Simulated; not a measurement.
# Sr4Mo2Fe2O12, a composed functional: a self-consistent calculation at fixed positions

Program: an electronic-structure code (development build), plane waves with its own PAW datasets. The cell is a slab in vacuum. It was generated, and needn't be a real material.

## Input

Lengths are in Å, energies in eV and positions fractional. Keys for the starting density, mixing and convergence are left out.

```yaml
crystal:
  lattice:
    - [5.49911, 0.0, 0.0]
    - [2.708312, 4.813941, 0.0]
    - [0.0, 0.0, 24.86972507]
  atoms:
    - { symbol: Sr, position: [0.522854, 0.545014, 0.4326832] }
    - { symbol: Sr, position: [0.154169, 0.208322, 0.61348313] }
    - { symbol: Sr, position: [0.209515, 0.206786, 0.34293689] }
    - { symbol: Sr, position: [0.842086, 0.865573, 0.52494286] }
    - { symbol: Mo, position: [0.199241, 0.193475, 0.47888601], spin: 2.0 }
    - { symbol: Mo, position: [0.811605, 0.87765, 0.65821898], spin: 2.0 }
    - { symbol: Fe, position: [0.857175, 0.86108, 0.38358843], spin: 4.0 }
    - { symbol: Fe, position: [0.513266, 0.535408, 0.56805941], spin: 4.0 }
    - { symbol: O, position: [0.548962, 0.021394, 0.43057216] }
    - { symbol: O, position: [0.196591, 0.68052, 0.61410166] }
    - { symbol: O, position: [0.19051, 0.724, 0.34652036] }
    - { symbol: O, position: [0.848084, 0.369542, 0.52673368] }
    - { symbol: O, position: [0.02924, 0.04106, 0.42914717] }
    - { symbol: O, position: [0.657256, 0.690848, 0.61419106] }
    - { symbol: O, position: [0.693216, 0.21318, 0.34178102] }
    - { symbol: O, position: [0.352758, 0.855419, 0.52064142] }
    - { symbol: O, position: [0.704428, 0.71632, 0.34411465] }
    - { symbol: O, position: [0.359118, 0.377108, 0.52193322] }
    - { symbol: O, position: [0.042183, 0.516162, 0.43186488] }
    - { symbol: O, position: [0.659958, 0.201984, 0.61319758] }
kpoints:
  mp_grid: { grid: [4, 4, 1], shift: [0.5, 0.0, 0.0] }
magnetization:
  spin_polarized: true
scf:
  occupations: { method: gaussian, width: 0.019 }
hamiltonian:
  pseudopotentials: { kind: paw }
  xc: { exchange: r2scan, correlation: pbe }
efield:
  axis: 3
  dipole_correction: true
basis:
  ecutwfc: 500
```

## Result

- Free energy: -39956.0687 eV per cell, -1997.8034 eV per atom (its zero depends on the PAW datasets)
- Energy extrapolated to zero smearing: -39956.0685 eV per cell
- Valence electrons: 172
- k-points at the start of the run: 8
- Spin: collinear
- Total spin moment of the cell: about 4.0 μB

Electrons near each atom are the smooth valence density's integral over a sphere (radii in Å: Sr 1.40, Mo 1.40, Fe 1.40, O 0.95). The spheres may overlap, only waves up to 11 Å⁻¹ are summed, and the values aren't ionic charges. The spin moments are the program's own, from other spheres that don't overlap.

| Atom | Electrons | Spin moment, μB |
|---|---|---|
| Sr 1 | 8.04 | 0.00 |
| Sr 2 | 8.01 | -0.01 |
| Sr 3 | 7.97 | 0.01 |
| Sr 4 | 8.03 | 0.00 |
| Mo 5 | 13.25 | -0.18 |
| Mo 6 | 12.74 | -1.25 |
| Fe 7 | 16.89 | 2.55 |
| Fe 8 | 16.82 | 3.59 |
| O 9 | 5.76 | 0.04 |
| O 10 | 5.70 | 0.04 |
| O 11 | 5.58 | 0.07 |
| O 12 | 5.78 | 0.09 |
| O 13 | 5.73 | 0.03 |
| O 14 | 5.79 | 0.03 |
| O 15 | 5.50 | -0.24 |
| O 16 | 5.81 | 0.08 |
| O 17 | 5.63 | 0.17 |
| O 18 | 5.81 | 0.08 |
| O 19 | 5.76 | 0.04 |
| O 20 | 5.77 | 0.00 |

Long-wave Fourier components of the smooth valence density, as the integral over the cell of the density times exp(-iG·r), in electrons:

| h k l | d, Å | Re | Im |
|---|---|---|---|
| 0 0 1 | 24.870 | -137 | -6.72 |
| 0 0 2 | 12.435 | 56.4 | 5.97 |
| 0 0 3 | 8.290 | 14.7 | 2.40 |
| 0 0 4 | 6.217 | -39.1 | -10.7 |
| 0 0 5 | 4.974 | 20.9 | 11.0 |
| 0 1 0 | 4.814 | 5.84 | 10.1 |
| 1 0 0 | 4.793 | 0.82 | 10.5 |
| 1 1 0 | 4.758 | -1.92 | 11.3 |
| 0 1 1 | 4.726 | -2.88 | -11.2 |
| 0 1 -1 | 4.726 | 0.83 | 1.55 |
| 1 0 1 | 4.706 | -1.45 | -12.1 |
| 1 0 -1 | 4.706 | 5.04 | 3.94 |
| 1 1 1 | 4.673 | 1.73 | 1.11 |
| 1 1 -1 | 4.673 | -1.77 | -9.77 |

This state isn't known to be the ground state.
